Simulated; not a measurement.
# As2Li6, a composed functional: a self-consistent calculation at fixed positions

Program: an electronic-structure code (development build), plane waves with its own PAW datasets. The cell is strained, with displaced atoms. It was generated, and needn't be a real material.

## Input

Lengths are in Å, energies in eV and positions fractional. Keys for the starting density, mixing and convergence are left out.

```yaml
crystal:
  lattice:
    - [2.23999, 3.886404, 0.046431]
    - [-2.195789, 3.860885, 0.066533]
    - [-0.035788, 0.116108, 7.872721]
  atoms:
    - { symbol: As, position: [0.39181, 0.248139, 0.249756] }
    - { symbol: As, position: [0.639143, 0.675729, 0.7484] }
    - { symbol: Li, position: [0.051416, 0.000305, 0.242124] }
    - { symbol: Li, position: [0.988442, 0.005546, 0.709916] }
    - { symbol: Li, position: [0.339465, 0.311068, 0.588775] }
    - { symbol: Li, position: [0.583373, 0.705961, 0.045701] }
    - { symbol: Li, position: [0.360851, 0.273069, 0.929835] }
    - { symbol: Li, position: [0.65875, 0.741132, 0.376992] }
kpoints:
  mp_grid: { grid: [3, 3, 1], shift: [0, 0, 0] }
magnetization:
  spin_polarized: false
scf:
  occupations: { method: fermi_dirac }
hamiltonian:
  pseudopotentials: { kind: paw }
  xc: { preset: r2scan0, exx: 0.177 }
basis:
  ecutwfc: 500
```

## Result

The hybrid ran on the mesh above. Its free energy and density were then corrected to a 5×5×3 mesh, by adding the change that an r2SCAN run showed between the two meshes.

- Free energy: -10964.2708 eV per cell, -1370.5339 eV per atom (its zero depends on the PAW datasets)
- Valence electrons: 48
- k-points at the start of the run: 5
- Spin: not polarised

Electrons near each atom are the smooth valence density's integral over a sphere (radii in Å: As 1.40, Li 1.40). The spheres may overlap, only waves up to 11 Å⁻¹ are summed, and the values aren't ionic charges.

| Atom | Electrons |
|---|---|
| As 1 | 14.25 |
| As 2 | 14.16 |
| Li 3 | 2.89 |
| Li 4 | 2.76 |
| Li 5 | 2.64 |
| Li 6 | 2.81 |
| Li 7 | 2.69 |
| Li 8 | 2.92 |

Long-wave Fourier components of the smooth valence density, as its integral over the cell times exp(-iG·r), in electrons:

| h k l | d, Å | Re | Im |
|---|---|---|---|
| 0 0 1 | 7.870 | 0.15 | -0.15 |
| 0 0 2 | 3.935 | -23.8 | -0.79 |
| 1 1 0 | 3.872 | -13.0 | -2.34 |
| 1 0 0 | 3.868 | -18.2 | 0.55 |
| 0 1 0 | 3.830 | -2.70 | -1.26 |
| 1 1 1 | 3.516 | 15.5 | 1.91 |
| 1 0 1 | 3.481 | -14.8 | 1.35 |
| 0 1 1 | 3.475 | -17.7 | -5.41 |
| 1 0 -1 | 3.463 | 11.8 | -2.05 |
| 1 1 -1 | 3.435 | -15.0 | -3.79 |
| 0 1 -1 | 3.413 | 16.7 | 5.58 |
| 1 1 2 | 2.801 | 5.30 | -0.19 |
| 0 1 2 | 2.776 | -0.96 | 0.36 |
| 1 0 2 | 2.768 | 6.60 | -2.61 |

This state isn't known to be the ground state.
